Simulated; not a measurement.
# Sn4Se8, a composed functional: a self-consistent calculation at fixed positions

Program: an electronic-structure code (development build), plane waves with its own PAW datasets. The cell is a slab in vacuum. It was generated, and needn't be a real material.

## Input

Lengths are in Å, energies in eV and positions fractional. Keys for the starting density, mixing and convergence are left out.

```yaml
crystal:
  lattice:
    - [12.773904, 0.0, 0.0]
    - [-0.576584, -3.747623, 0.0]
    - [0.0, 0.0, 21.93814345]
  atoms:
    - { symbol: Sn, position: [0.222474, 0.06393, 0.38745302] }
    - { symbol: Sn, position: [0.717909, 0.375757, 0.4715096] }
    - { symbol: Sn, position: [0.155074, 0.580252, 0.53017015] }
    - { symbol: Sn, position: [0.648186, 0.877723, 0.58834215] }
    - { symbol: Se, position: [0.856578, 0.440038, 0.39868849] }
    - { symbol: Se, position: [0.32293, 0.743253, 0.46428524] }
    - { symbol: Se, position: [0.79265, 0.919613, 0.54197881] }
    - { symbol: Se, position: [0.238754, 0.093576, 0.59020674] }
    - { symbol: Se, position: [0.591696, 0.770532, 0.407615] }
    - { symbol: Se, position: [0.063101, 0.04972, 0.46662719] }
    - { symbol: Se, position: [0.523071, 0.223787, 0.54938739] }
    - { symbol: Se, position: [0.996514, 0.483668, 0.61254698] }
kpoints:
  mp_grid: { grid: [2, 5, 1], shift: [0.0, 0.5, 0.0] }
magnetization:
  spin_polarized: false
scf:
  occupations: { method: fermi_dirac }
  lower_state_search: "off"
hamiltonian:
  pseudopotentials: { kind: paw }
  xc: { exchange: r2scan, correlation: pbe }
efield:
  axis: 3
  dipole_correction: true
basis:
  ecutwfc: 500
```

## Result

- Free energy: -67969.5692 eV per cell, -5664.1308 eV per atom (its zero depends on the PAW datasets)
- Energy extrapolated to zero smearing: -67969.3898 eV per cell
- Valence electrons: 184
- k-points at the start of the run: 6
- Spin: not polarised

Electrons near each atom are the smooth valence density's integral over a sphere (radii in Å: Sn 1.40, Se 1.40). The spheres may overlap, only waves up to 11 Å⁻¹ are summed, and the values aren't ionic charges.

| Atom | Electrons |
|---|---|
| Sn 1 | 12.11 |
| Sn 2 | 12.27 |
| Sn 3 | 12.37 |
| Sn 4 | 12.68 |
| Se 5 | 14.92 |
| Se 6 | 15.07 |
| Se 7 | 15.55 |
| Se 8 | 15.06 |
| Se 9 | 14.82 |
| Se 10 | 15.12 |
| Se 11 | 15.03 |
| Se 12 | 14.73 |

Long-wave Fourier components of the smooth valence density, as its integral over the cell times exp(-iG·r), in electrons:

| h k l | d, Å | Re | Im |
|---|---|---|---|
| 0 0 1 | 21.938 | -162 | 1.29 |
| 1 0 0 | 12.625 | 8.68 | 2.34 |
| 0 0 2 | 10.969 | 106 | -3.06 |
| 1 0 1 | 10.943 | -4.46 | 1.05 |
| 1 0 -1 | 10.943 | -7.44 | -5.58 |
| 1 0 2 | 8.280 | -2.55 | -2.07 |
| 1 0 -2 | 8.280 | 1.97 | 5.39 |
| 0 0 3 | 7.313 | -39.1 | 5.18 |
| 1 0 3 | 6.328 | 6.86 | 0.31 |
| 1 0 -3 | 6.328 | 4.16 | -0.08 |
| 2 0 0 | 6.313 | -24.5 | -27.4 |
| 2 0 1 | 6.066 | 28.7 | 32.7 |
| 2 0 -1 | 6.066 | 16.4 | 16.8 |
| 0 0 4 | 5.484 | -14.9 | -6.79 |

This state isn't known to be the ground state.
